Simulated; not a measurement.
# NTa, PBE: a self-consistent calculation at fixed positions

Program: an electronic-structure code (development build), plane waves with its own PAW datasets. The cell matches entry 1538016 of the Crystallography Open Database, at 0.999 times its volume per atom.

## Input

Lengths are in Å, energies in eV and positions fractional. Keys for the starting density, mixing and convergence are left out.

```yaml
crystal:
  lattice:
    - [1.468355, 2.543263, 0.0]
    - [-1.468355, 2.543263, 0.0]
    - [0.0, 0.0, 2.881735]
  atoms:
    - { symbol: "N", position: [0.0, 0.0, 0.0] }
    - { symbol: Ta, position: [0.3333, 0.3334, 0.5] }
kpoints:
  mp_grid: { grid: [7, 7, 6], shift: [0.0, 0.0, 0.0] }
magnetization:
  spin_polarized: false
scf:
  occupations: { method: gaussian, width: 0.1342 }
  lower_state_search: "off"
hamiltonian:
  pseudopotentials: { kind: paw }
  xc: pbe
basis:
  ecutwfc: 420
```

## Result

- Free energy: -10318.5236 eV per cell, -5159.2618 eV per atom (its zero depends on the PAW datasets)
- Energy extrapolated to zero smearing: -10318.5232 eV per cell
- Valence electrons: 18
- k-points at the start of the run: 64
- Spin: not polarised

Electrons near each atom are the smooth valence density's integral over a sphere (radii in Å: N 1.02, Ta 1.40). The spheres may overlap, only waves up to 11 Å⁻¹ are summed, and the values aren't ionic charges.

| Atom | Electrons |
|---|---|
| N 1 | 5.05 |
| Ta 2 | 11.67 |

Long-wave Fourier components of the smooth valence density, as its integral over the cell times exp(-iG·r), in electrons:

| h k l | d, Å | Re | Im |
|---|---|---|---|
| 0 0 1 | 2.882 | -3.06 | 0.00 |
| 0 1 0 | 2.543 | 0.23 | -4.51 |
| 1 1 0 | 2.543 | 0.23 | 4.51 |
| 1 0 0 | 2.543 | 0.23 | -4.51 |
| 0 1 1 | 1.907 | 3.49 | 2.65 |
| 0 1 -1 | 1.907 | 3.49 | 2.65 |
| 1 1 1 | 1.907 | 3.48 | -2.65 |
| 1 1 -1 | 1.907 | 3.48 | -2.65 |
| 1 0 1 | 1.907 | 3.48 | 2.65 |
| 1 0 -1 | 1.907 | 3.48 | 2.65 |
| 1 2 0 | 1.468 | 2.45 | 0.00 |
| 1 -1 0 | 1.468 | 2.45 | 0.00 |
| 2 1 0 | 1.468 | 2.45 | 0.00 |
| 0 0 2 | 1.441 | 2.35 | 0.00 |

This state isn't known to be the ground state.
